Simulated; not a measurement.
# TbN, r2SCAN: a self-consistent calculation at fixed positions

Program: an electronic-structure code (development build), plane waves with its own PAW datasets. The cell is a known structure type with other elements put in, at an estimated volume. It was generated, and needn't be a real material.

## Input

Lengths are in Å, energies in eV and positions fractional. Keys for the starting density, mixing and convergence are left out.

```yaml
crystal:
  lattice:
    - [0.0, 2.442397, 2.442397]
    - [2.442397, 0.0, 2.442397]
    - [2.442397, 2.442397, 0.0]
  atoms:
    - { symbol: Tb, position: [0.0, 0.0, 0.0] }
    - { symbol: "N", position: [0.5, 0.5, 0.5] }
kpoints:
  mp_grid: { grid: [6, 6, 6], shift: [0.0, 0.0, 0.0] }
magnetization:
  spin_polarized: false
scf:
  occupations: { method: fermi_dirac }
  lower_state_search: standard
hamiltonian:
  pseudopotentials: { kind: paw }
  xc: r2scan
basis:
  ecutwfc: 500
```

## Result

- Free energy: -10339.5423 eV per cell, -5169.7712 eV per atom (its zero depends on the PAW datasets)
- Energy extrapolated to zero smearing: -10339.5361 eV per cell
- Valence electrons: 24
- k-points at the start of the run: 112 (the crystal's symmetry wasn't imposed)
- Spin: not polarised

Electrons near each atom are the smooth valence density's integral over a sphere (radii in Å: Tb 1.40, N 1.02). The spheres may overlap, only waves up to 11 Å⁻¹ are summed, and the values aren't ionic charges.

| Atom | Electrons |
|---|---|
| Tb 1 | 16.93 |
| N 2 | 4.87 |

Long-wave Fourier components of the smooth valence density, as its integral over the cell times exp(-iG·r), in electrons:

| h k l | d, Å | Re | Im |
|---|---|---|---|
| 0 0 1 | 2.820 | 7.67 | 0.00 |
| 0 1 0 | 2.820 | 7.67 | 0.00 |
| 1 0 0 | 2.820 | 7.67 | 0.00 |
| 1 1 1 | 2.820 | 7.67 | 0.00 |
| 0 1 1 | 2.442 | 12.5 | 0.00 |
| 1 0 1 | 2.442 | 12.5 | 0.00 |
| 1 1 0 | 2.442 | 12.5 | 0.00 |
| 0 1 -1 | 1.727 | 7.52 | 0.00 |
| 1 0 -1 | 1.727 | 7.51 | 0.00 |
| 1 1 2 | 1.727 | 7.51 | 0.00 |
| 1 2 1 | 1.727 | 7.52 | 0.00 |
| 1 -1 0 | 1.727 | 7.52 | 0.00 |
| 2 1 1 | 1.727 | 7.51 | 0.00 |
| 0 1 2 | 1.473 | 3.53 | 0.00 |

This state isn't known to be the ground state.
